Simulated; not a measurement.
# Fe3As3Mn3, LDA: a self-consistent calculation at fixed positions

Program: an electronic-structure code (development build), plane waves with its own PAW datasets. The cell is strained, with displaced atoms. It was generated, and needn't be a real material.

## Input

Lengths are in Å, energies in eV and positions fractional. Keys for the starting density, mixing and convergence are left out.

```yaml
crystal:
  lattice:
    - [6.378756, -0.005769, -0.015776]
    - [-3.194374, 5.539409, 0.018747]
    - [-0.008927, 0.007095, 3.594839]
  atoms:
    - { symbol: Fe, position: [0.253915, 0.985032, 0.007761] }
    - { symbol: Fe, position: [0.764956, 0.726683, 0.007484] }
    - { symbol: Fe, position: [0.990042, 0.272623, 0.011353] }
    - { symbol: As, position: [0.314858, 0.640488, 0.990639] }
    - { symbol: As, position: [0.640105, 0.331544, 0.989594] }
    - { symbol: As, position: [0.983425, 0.005938, 0.536041] }
    - { symbol: Mn, position: [0.573991, 0.004532, 0.474269] }
    - { symbol: Mn, position: [0.409678, 0.409597, 0.493269] }
    - { symbol: Mn, position: [0.991487, 0.595067, 0.475583] }
kpoints:
  mp_grid: { grid: [3, 3, 5], shift: [0.5, 0.5, 0.5] }
magnetization:
  spin_polarized: false
scf:
  occupations: { method: fermi_dirac }
  lower_state_search: "off"
hamiltonian:
  pseudopotentials: { kind: paw }
  xc: lda
basis:
  ecutwfc: 420
```

## Result

- Free energy: -39102.0086 eV per cell, -4344.6676 eV per atom (its zero depends on the PAW datasets)
- Energy extrapolated to zero smearing: -39101.6644 eV per cell
- Valence electrons: 138
- k-points at the start of the run: 23
- Spin: not polarised

Electrons near each atom are the smooth valence density's integral over a sphere (radii in Å: Fe 1.40, As 1.40, Mn 1.40). The spheres may overlap, only waves up to 11 Å⁻¹ are summed, and the values aren't ionic charges.

| Atom | Electrons |
|---|---|
| Fe 1 | 15.88 |
| Fe 2 | 15.98 |
| Fe 3 | 15.96 |
| As 4 | 14.42 |
| As 5 | 14.56 |
| As 6 | 14.45 |
| Mn 7 | 14.34 |
| Mn 8 | 14.47 |
| Mn 9 | 14.42 |

Long-wave Fourier components of the smooth valence density, as its integral over the cell times exp(-iG·r), in electrons:

| h k l | d, Å | Re | Im |
|---|---|---|---|
| 0 1 0 | 5.537 | -0.42 | -0.51 |
| 1 -1 0 | 5.532 | 2.26 | -4.81 |
| 1 0 0 | 5.523 | 5.01 | -0.20 |
| 0 0 1 | 3.595 | 14.9 | -2.31 |
| 1 -2 0 | 3.197 | -3.08 | -5.20 |
| 1 1 0 | 3.192 | 4.47 | 1.64 |
| 2 -1 0 | 3.189 | 8.77 | 9.71 |
| 1 -1 -1 | 3.023 | -3.05 | -6.67 |
| 0 1 1 | 3.020 | -5.45 | 1.78 |
| 1 0 -1 | 3.016 | -0.63 | -2.42 |
| 0 1 -1 | 3.010 | -6.62 | -0.65 |
| 1 0 1 | 3.010 | 0.23 | -0.37 |
| 1 -1 1 | 3.006 | -3.79 | 0.98 |
| 0 2 0 | 2.768 | 10.1 | -0.74 |

This state isn't known to be the ground state.
